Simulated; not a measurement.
# TbPd2Si2, PBE: a self-consistent calculation at fixed positions

Program: an electronic-structure code (development build), plane waves with its own PAW datasets. The cell matches entry 1539556 of the Crystallography Open Database, at 1.048 times its volume per atom.

## Input

Lengths are in Å, energies in eV and positions fractional. Keys for the starting density, mixing and convergence are left out.

```yaml
crystal:
  lattice:
    - [-2.06354778, 2.06354778, 5.02808836]
    - [2.06354778, -2.06354778, 5.02808836]
    - [2.06354778, 2.06354778, -5.02808836]
  atoms:
    - { symbol: Tb, position: [0.0, 0.0, 0.0] }
    - { symbol: Pd, position: [0.75, 0.25, 0.5] }
    - { symbol: Pd, position: [0.25, 0.75, 0.5] }
    - { symbol: Si, position: [0.383, 0.383, 0.0] }
    - { symbol: Si, position: [0.617, 0.617, 0.0] }
kpoints:
  mp_grid: { grid: [5, 5, 6], shift: [0.5, 0.5, 0.0] }
magnetization:
  spin_polarized: true
scf:
  occupations: { method: fermi_dirac }
hamiltonian:
  pseudopotentials: { kind: paw }
  xc: pbe
basis:
  ecutwfc: 420
```

## Result

- Free energy: -25165.7356 eV per cell, -5033.1471 eV per atom (its zero depends on the PAW datasets)
- Energy extrapolated to zero smearing: -25165.6127 eV per cell
- Valence electrons: 63
- k-points at the start of the run: 48
- Spin: collinear
- Total spin moment of the cell: about 5.9 μB

Electrons near each atom are the smooth valence density's integral over a sphere (radii in Å: Tb 1.40, Pd 1.40, Si 1.40). The spheres may overlap, only waves up to 11 Å⁻¹ are summed, and the values aren't ionic charges. The spin moments are the program's own, from other spheres that don't overlap.

| Atom | Electrons | Spin moment, μB |
|---|---|---|
| Tb 1 | 16.70 | 5.88 |
| Pd 2 | 17.56 | 0.01 |
| Pd 3 | 17.56 | 0.01 |
| Si 4 | 3.71 | -0.01 |
| Si 5 | 3.71 | -0.01 |

Long-wave Fourier components of the smooth valence density, as its integral over the cell times exp(-iG·r), in electrons:

| h k l | d, Å | Re | Im |
|---|---|---|---|
| 1 1 -1 | 5.028 | -14.6 | 0.00 |
| 0 1 0 | 3.818 | 10.8 | 0.00 |
| 0 1 -1 | 3.818 | 10.8 | 0.00 |
| 1 0 0 | 3.818 | 10.8 | 0.00 |
| 1 0 -1 | 3.818 | 10.8 | 0.00 |
| 0 0 1 | 2.918 | -9.58 | 0.00 |
| 1 -1 0 | 2.918 | -9.59 | 0.00 |
| 1 2 -2 | 2.602 | 10.9 | 0.00 |
| 1 2 -1 | 2.602 | 10.9 | 0.00 |
| 2 1 -2 | 2.602 | 10.9 | 0.00 |
| 2 1 -1 | 2.602 | 10.9 | 0.00 |
| 0 2 -1 | 2.524 | 29.8 | 0.00 |
| 1 1 0 | 2.524 | 29.9 | 0.00 |
| 1 1 -2 | 2.524 | 29.8 | 0.00 |

This state isn't known to be the ground state. An open f shell has many self-consistent states, and a run often ends in a higher one.
